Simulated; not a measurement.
# Li4Pb2Si2S8, PBE: a self-consistent calculation at fixed positions

Program: an electronic-structure code (development build), plane waves with its own PAW datasets. The cell is a slab in vacuum. It was generated, and needn't be a real material.

## Input

Lengths are in Å, energies in eV and positions fractional. Keys for the starting density, mixing and convergence are left out.

```yaml
crystal:
  lattice:
    - [5.956898, 0.0, 0.0]
    - [-0.982309, 5.876245, 0.0]
    - [0.0, 0.0, 25.51602919]
  atoms:
    - { symbol: Li, position: [0.626597, 0.091182, 0.38087375] }
    - { symbol: Li, position: [0.117092, 0.626458, 0.54500802] }
    - { symbol: Li, position: [0.123082, 0.609386, 0.37544349] }
    - { symbol: Li, position: [0.560546, 0.076444, 0.54261503] }
    - { symbol: Pb, position: [0.068242, 0.10383, 0.46680682] }
    - { symbol: Pb, position: [0.619189, 0.565633, 0.64567505] }
    - { symbol: Si, position: [0.620195, 0.569407, 0.46204955] }
    - { symbol: Si, position: [0.081348, 0.08421, 0.64373768] }
    - { symbol: S, position: [0.265991, 0.254561, 0.35432495] }
    - { symbol: S, position: [0.715862, 0.695688, 0.52543781] }
    - { symbol: S, position: [0.241375, 0.623059, 0.45736735] }
    - { symbol: S, position: [0.738337, 0.123075, 0.64325725] }
    - { symbol: S, position: [0.747954, 0.76802, 0.39302933] }
    - { symbol: S, position: [0.231466, 0.196048, 0.5744446] }
    - { symbol: S, position: [0.594512, 0.21198, 0.47404194] }
    - { symbol: S, position: [0.129994, 0.744883, 0.64077809] }
kpoints:
  mp_grid: { grid: [3, 3, 1], shift: [0.0, 0.0, 0.0] }
magnetization:
  spin_polarized: false
scf:
  occupations: { method: fermi_dirac }
hamiltonian:
  pseudopotentials: { kind: paw }
  xc: pbe
basis:
  ecutwfc: 420
```

## Result

- Free energy: -33127.8156 eV per cell, -2070.4885 eV per atom (its zero depends on the PAW datasets)
- Energy extrapolated to zero smearing: -33127.6970 eV per cell
- Valence electrons: 96
- k-points at the start of the run: 5
- Spin: not polarised

Electrons near each atom are the smooth valence density's integral over a sphere (radii in Å: Li 1.40, Pb 1.40, Si 1.40, S 1.32). The spheres may overlap, only waves up to 11 Å⁻¹ are summed, and the values aren't ionic charges.

| Atom | Electrons |
|---|---|
| Li 1 | 2.79 |
| Li 2 | 2.70 |
| Li 3 | 2.79 |
| Li 4 | 3.35 |
| Pb 5 | 11.80 |
| Pb 6 | 11.74 |
| Si 7 | 4.34 |
| Si 8 | 3.95 |
| S 9 | 5.06 |
| S 10 | 5.69 |
| S 11 | 5.36 |
| S 12 | 5.38 |
| S 13 | 5.37 |
| S 14 | 5.47 |
| S 15 | 5.54 |
| S 16 | 5.38 |

Long-wave Fourier components of the smooth valence density, as its integral over the cell times exp(-iG·r), in electrons:

| h k l | d, Å | Re | Im |
|---|---|---|---|
| 0 0 1 | 25.516 | -76.6 | 9.59 |
| 0 0 2 | 12.758 | 33.0 | -8.35 |
| 0 0 3 | 8.505 | 4.60 | -4.14 |
| 0 0 4 | 6.379 | -15.1 | 17.7 |
| 0 1 0 | 5.876 | 0.61 | -1.73 |
| 1 0 0 | 5.875 | 0.23 | 1.74 |
| 0 1 1 | 5.726 | -6.41 | -1.78 |
| 0 1 -1 | 5.726 | 1.97 | 6.14 |
| 1 0 1 | 5.726 | -8.17 | -3.36 |
| 1 0 -1 | 5.726 | 5.31 | 2.73 |
| 0 1 2 | 5.337 | 9.91 | 1.76 |
| 0 1 -2 | 5.337 | 1.18 | -8.48 |
| 1 0 2 | 5.337 | 11.1 | 1.62 |
| 1 0 -2 | 5.337 | -3.16 | -7.15 |

This state isn't known to be the ground state.
